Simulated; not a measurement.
# Pt2H8Hg4, r2SCAN: a self-consistent calculation at fixed positions

Program: an electronic-structure code (development build), plane waves with its own PAW datasets. The cell is a known structure type with other elements put in, at an estimated volume. It was generated, and needn't be a real material.

## Input

Lengths are in Å, energies in eV and positions fractional. Keys for the starting density, mixing and convergence are left out.

```yaml
crystal:
  lattice:
    - [5.165119, 0.0, 0.0]
    - [0.0, 5.165119, 0.0]
    - [0.0, 0.0, 7.481187]
  atoms:
    - { symbol: Pt, position: [0.0, 0.0, 0.0] }
    - { symbol: Pt, position: [0.5, 0.5, 0.5] }
    - { symbol: H, position: [0.201, 0.201, 0.0] }
    - { symbol: H, position: [0.299, 0.701, 0.5] }
    - { symbol: H, position: [0.799, 0.799, 0.0] }
    - { symbol: H, position: [0.701, 0.299, 0.5] }
    - { symbol: H, position: [0.0, 0.0, 0.195] }
    - { symbol: H, position: [0.5, 0.5, 0.695] }
    - { symbol: H, position: [0.5, 0.5, 0.305] }
    - { symbol: H, position: [0.0, 0.0, 0.805] }
    - { symbol: Hg, position: [0.0, 0.5, 0.25] }
    - { symbol: Hg, position: [0.0, 0.5, 0.75] }
    - { symbol: Hg, position: [0.5, 0.0, 0.25] }
    - { symbol: Hg, position: [0.5, 0.0, 0.75] }
kpoints:
  mp_grid: { grid: [4, 4, 3], shift: [0.0, 0.0, 0.0] }
magnetization:
  spin_polarized: false
scf:
  occupations: { method: methfessel_paxton, width: 0.1146 }
  lower_state_search: "off"
hamiltonian:
  pseudopotentials: { kind: paw }
  xc: r2scan
basis:
  ecutwfc: 500
```

## Result

- Free energy: -80505.3308 eV per cell, -5750.3808 eV per atom (its zero depends on the PAW datasets)
- Energy extrapolated to zero smearing: -80505.3299 eV per cell
- Valence electrons: 124
- k-points at the start of the run: 12
- Spin: not polarised

Electrons near each atom are the smooth valence density's integral over a sphere (radii in Å: Pt 1.40, H 0.66, Hg 1.40). The spheres may overlap, only waves up to 11 Å⁻¹ are summed, and the values aren't ionic charges.

| Atom | Electrons |
|---|---|
| Pt 1 | 17.90 |
| Pt 2 | 17.90 |
| H 3 | 0.81 |
| H 4 | 0.81 |
| H 5 | 0.81 |
| H 6 | 0.81 |
| H 7 | 0.81 |
| H 8 | 0.81 |
| H 9 | 0.81 |
| H 10 | 0.81 |
| Hg 11 | 18.41 |
| Hg 12 | 18.41 |
| Hg 13 | 18.41 |
| Hg 14 | 18.41 |

Long-wave Fourier components of the smooth valence density, as its integral over the cell times exp(-iG·r), in electrons:

| h k l | d, Å | Re | Im |
|---|---|---|---|
| 0 1 1 | 4.250 | 29.8 | 0.00 |
| 0 1 -1 | 4.250 | 29.8 | 0.00 |
| 1 0 1 | 4.250 | 29.8 | 0.00 |
| 1 0 -1 | 4.250 | 29.8 | 0.00 |
| 0 0 2 | 3.741 | -31.7 | 0.00 |
| 1 1 0 | 3.652 | -28.9 | 0.00 |
| 1 -1 0 | 3.652 | -28.9 | 0.00 |
| 1 1 1 | 3.282 | -2.58 | 0.00 |
| 1 1 -1 | 3.282 | -2.58 | 0.00 |
| 1 -1 1 | 3.282 | 2.58 | 0.00 |
| 1 -1 -1 | 3.282 | 2.58 | 0.00 |
| 1 1 2 | 2.613 | 61.2 | 0.00 |
| 1 1 -2 | 2.613 | 61.2 | 0.00 |
| 1 -1 2 | 2.613 | 61.2 | 0.00 |

This state isn't known to be the ground state.
